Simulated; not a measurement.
# NaCrTi2F11, a composed functional: a self-consistent calculation at fixed positions

Program: an electronic-structure code (development build), plane waves with its own PAW datasets. The cell is a known structure type with other elements put in, at an estimated volume. It was generated, and needn't be a real material.

## Input

Lengths are in Å, energies in eV and positions fractional. Keys for the starting density, mixing and convergence are left out.

```yaml
crystal:
  lattice:
    - [4.49754935, 3.33640927, 0.0]
    - [4.49754935, -3.33640927, 0.0]
    - [3.39516353, 0.0, -6.9059637]
  atoms:
    - { symbol: Na, position: [0.0, 0.0, 0.0] }
    - { symbol: Cr, position: [0.0, 0.0, 0.5] }
    - { symbol: Ti, position: [0.50534, 0.50534, 0.76385] }
    - { symbol: Ti, position: [0.49466, 0.49466, 0.23615] }
    - { symbol: F, position: [0.5, 0.5, 0.5] }
    - { symbol: F, position: [0.3293, 0.6707, 0.0] }
    - { symbol: F, position: [0.6707, 0.3293, 0.0] }
    - { symbol: F, position: [0.2472, 0.2472, 0.3502] }
    - { symbol: F, position: [0.7528, 0.7528, 0.6498] }
    - { symbol: F, position: [0.267, 0.267, 0.8911] }
    - { symbol: F, position: [0.733, 0.733, 0.1089] }
    - { symbol: F, position: [0.222, 0.8098, 0.6862] }
    - { symbol: F, position: [0.1902, 0.778, 0.3138] }
    - { symbol: F, position: [0.778, 0.1902, 0.3138] }
    - { symbol: F, position: [0.8098, 0.222, 0.6862] }
kpoints:
  mp_grid: { grid: [4, 4, 3], shift: [0.5, 0.5, 0.5] }
magnetization:
  spin_polarized: false
scf:
  occupations: { method: fermi_dirac }
  lower_state_search: "off"
hamiltonian:
  pseudopotentials: { kind: paw }
  xc: { exchange: rpw86, correlation: pbe }
basis:
  ecutwfc: 420
```

## Result

- Free energy: -18920.1416 eV per cell, -1261.3428 eV per atom (its zero depends on the PAW datasets)
- Energy extrapolated to zero smearing: -18919.9461 eV per cell
- Valence electrons: 124
- k-points at the start of the run: 16
- Spin: not polarised

Electrons near each atom are the smooth valence density's integral over a sphere (radii in Å: Na 1.40, Cr 1.40, Ti 1.40, F 0.96). The spheres may overlap, only waves up to 11 Å⁻¹ are summed, and the values aren't ionic charges.

| Atom | Electrons |
|---|---|
| Na 1 | 8.47 |
| Cr 2 | 13.39 |
| Ti 3 | 11.16 |
| Ti 4 | 11.16 |
| F 5 | 6.71 |
| F 6 | 6.70 |
| F 7 | 6.70 |
| F 8 | 6.70 |
| F 9 | 6.70 |
| F 10 | 6.67 |
| F 11 | 6.67 |
| F 12 | 6.69 |
| F 13 | 6.69 |
| F 14 | 6.69 |
| F 15 | 6.69 |

Long-wave Fourier components of the smooth valence density, as its integral over the cell times exp(-iG·r), in electrons:

| h k l | d, Å | Re | Im |
|---|---|---|---|
| 0 0 1 | 6.906 | -3.66 | 0.00 |
| 0 1 0 | 5.143 | -6.23 | 0.00 |
| 1 0 0 | 5.143 | -6.23 | 0.00 |
| 0 1 1 | 4.826 | -11.1 | 0.00 |
| 1 0 1 | 4.826 | -11.1 | 0.00 |
| 1 1 1 | 4.441 | -3.82 | 0.00 |
| 1 1 0 | 4.036 | 53.0 | 0.00 |
| 0 1 -1 | 3.661 | -5.83 | 0.00 |
| 1 0 -1 | 3.661 | -5.83 | 0.00 |
| 1 1 2 | 3.493 | -0.57 | 0.00 |
| 0 0 2 | 3.453 | 1.84 | 0.00 |
| 1 -1 0 | 3.336 | 34.7 | 0.00 |
| 0 1 2 | 3.333 | 37.3 | 0.00 |
| 1 0 2 | 3.333 | 37.3 | 0.00 |

This state isn't known to be the ground state.
